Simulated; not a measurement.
# Y2O4V, r2SCAN: a self-consistent calculation at fixed positions

Program: an electronic-structure code (development build), plane waves with its own PAW datasets. The cell is a known structure type with other elements put in, then strained and with its atoms displaced. It was generated, and needn't be a real material.

## Input

Lengths are in Å, energies in eV and positions fractional. Keys for the starting density, mixing and convergence are left out.

```yaml
crystal:
  lattice:
    - [-0.016528, 3.750542, -0.060691]
    - [3.474013, -0.016528, -0.050215]
    - [1.808887, 1.963871, -5.957094]
  atoms:
    - { symbol: "Y", position: [0.368829, 0.389149, 0.275882] }
    - { symbol: "Y", position: [0.621609, 0.612262, 0.724402] }
    - { symbol: O, position: [0.51366, 0.007709, 0.011225] }
    - { symbol: O, position: [0.027588, 0.521788, 0.002238] }
    - { symbol: V, position: [0.010727, 0.000971, 0.996966] }
    - { symbol: O, position: [0.180877, 0.166252, 0.671271] }
    - { symbol: O, position: [0.859339, 0.838237, 0.324464] }
kpoints:
  mp_grid: { grid: [5, 5, 3], shift: [0.0, 0.0, 0.0] }
magnetization:
  spin_polarized: false
scf:
  occupations: { method: tetrahedron }
  lower_state_search: "off"
hamiltonian:
  pseudopotentials: { kind: paw }
  xc: r2scan
basis:
  ecutwfc: 500
```

## Result

- Free energy: -12920.1441 eV per cell, -1845.7349 eV per atom (its zero depends on the PAW datasets)
- Valence electrons: 59
- k-points at the start of the run: 38
- Spin: not polarised

Electrons near each atom are the smooth valence density's integral over a sphere (radii in Å: Y 1.40, O 0.95, V 1.40). The spheres may overlap, only waves up to 11 Å⁻¹ are summed, and the values aren't ionic charges.

| Atom | Electrons |
|---|---|
| Y 1 | 8.99 |
| Y 2 | 9.01 |
| O 3 | 5.95 |
| O 4 | 6.06 |
| V 5 | 15.04 |
| O 6 | 5.76 |
| O 7 | 5.76 |

Long-wave Fourier components of the smooth valence density, as its integral over the cell times exp(-iG·r), in electrons:

| h k l | d, Å | Re | Im |
|---|---|---|---|
| 0 0 1 | 5.897 | 14.5 | -0.32 |
| 1 0 1 | 3.607 | 6.89 | -1.44 |
| 1 0 0 | 3.539 | 5.70 | -1.99 |
| 0 1 1 | 3.357 | 8.08 | 0.27 |
| 0 1 0 | 3.306 | 5.00 | 0.33 |
| 0 0 2 | 2.949 | 2.26 | -0.55 |
| 1 0 2 | 2.759 | 7.91 | 0.98 |
| 1 0 -1 | 2.670 | 6.76 | 0.13 |
| 0 1 2 | 2.640 | 7.75 | -0.02 |
| 0 1 -1 | 2.567 | 5.91 | 0.60 |
| 1 -1 0 | 2.560 | 16.0 | -0.76 |
| 1 1 1 | 2.535 | 15.8 | 0.90 |
| 1 1 2 | 2.366 | -6.82 | 2.36 |
| 1 -1 1 | 2.350 | -4.70 | 0.65 |

This state isn't known to be the ground state.
